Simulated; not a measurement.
# Rb2I6Pt, a composed functional: a self-consistent calculation at fixed positions

Program: an electronic-structure code (development build), plane waves with its own PAW datasets. The cell is strained, with displaced atoms. It was generated, and needn't be a real material.

## Input

Lengths are in Å, energies in eV and positions fractional. Keys for the starting density, mixing and convergence are left out.

```yaml
crystal:
  lattice:
    - [-0.190436, 5.47134, 5.591747]
    - [5.524429, -0.243382, 5.644693]
    - [5.478473, 5.478331, -0.197426]
  atoms:
    - { symbol: Rb, position: [0.20537, 0.288131, 0.233138] }
    - { symbol: Rb, position: [0.67872, 0.8061, 0.667666] }
    - { symbol: I, position: [0.214826, 0.261162, 0.745153] }
    - { symbol: I, position: [0.738416, 0.764828, 0.243549] }
    - { symbol: I, position: [0.74059, 0.268057, 0.209159] }
    - { symbol: I, position: [0.220897, 0.788487, 0.734007] }
    - { symbol: I, position: [0.2299, 0.81298, 0.226561] }
    - { symbol: I, position: [0.789582, 0.259625, 0.767194] }
    - { symbol: Pt, position: [0.02609, 0.974332, 0.054693] }
kpoints:
  mp_grid: { grid: [3, 3, 3], shift: [0.5, 0.0, 0.0] }
magnetization:
  spin_polarized: false
scf:
  occupations: { method: fermi_dirac }
  lower_state_search: "off"
hamiltonian:
  pseudopotentials: { kind: paw }
  xc: { exchange: pbe, correlation: pbe }
basis:
  ecutwfc: 420
```

## Result

- Free energy: -64137.6269 eV per cell, -7126.4030 eV per atom (its zero depends on the PAW datasets)
- Energy extrapolated to zero smearing: -64137.5517 eV per cell
- Valence electrons: 138
- k-points at the start of the run: 14
- Spin: not polarised

Electrons near each atom are the smooth valence density's integral over a sphere (radii in Å: Rb 1.40, I 1.40, Pt 1.40). The spheres may overlap, only waves up to 11 Å⁻¹ are summed, and the values aren't ionic charges.

| Atom | Electrons |
|---|---|
| Rb 1 | 7.44 |
| Rb 2 | 7.46 |
| I 3 | 15.05 |
| I 4 | 15.08 |
| I 5 | 15.09 |
| I 6 | 15.05 |
| I 7 | 15.66 |
| I 8 | 15.06 |
| Pt 9 | 17.38 |

Long-wave Fourier components of the smooth valence density, as the integral over the cell of the density times exp(-iG·r), in electrons:

| h k l | d, Å | Re | Im |
|---|---|---|---|
| 0 1 0 | 6.638 | 23.8 | 0.83 |
| 0 0 1 | 6.561 | 18.4 | -5.69 |
| 1 0 0 | 6.557 | 24.2 | -2.78 |
| 1 1 1 | 6.264 | 26.9 | -4.64 |
| 1 1 0 | 5.711 | 29.3 | -12.7 |
| 0 1 1 | 5.591 | 29.8 | -10.3 |
| 1 0 1 | 5.589 | 31.5 | -0.92 |
| 0 1 -1 | 4.088 | -4.13 | 0.45 |
| 1 0 -1 | 4.050 | -0.49 | -0.35 |
| 1 -1 0 | 4.041 | -1.22 | -3.08 |
| 1 2 1 | 3.943 | -3.63 | -12.3 |
| 2 1 1 | 3.907 | -2.74 | 8.04 |
| 1 1 2 | 3.870 | -4.26 | -0.15 |
| 1 1 -1 | 3.486 | 15.1 | 2.46 |

This state isn't known to be the ground state.
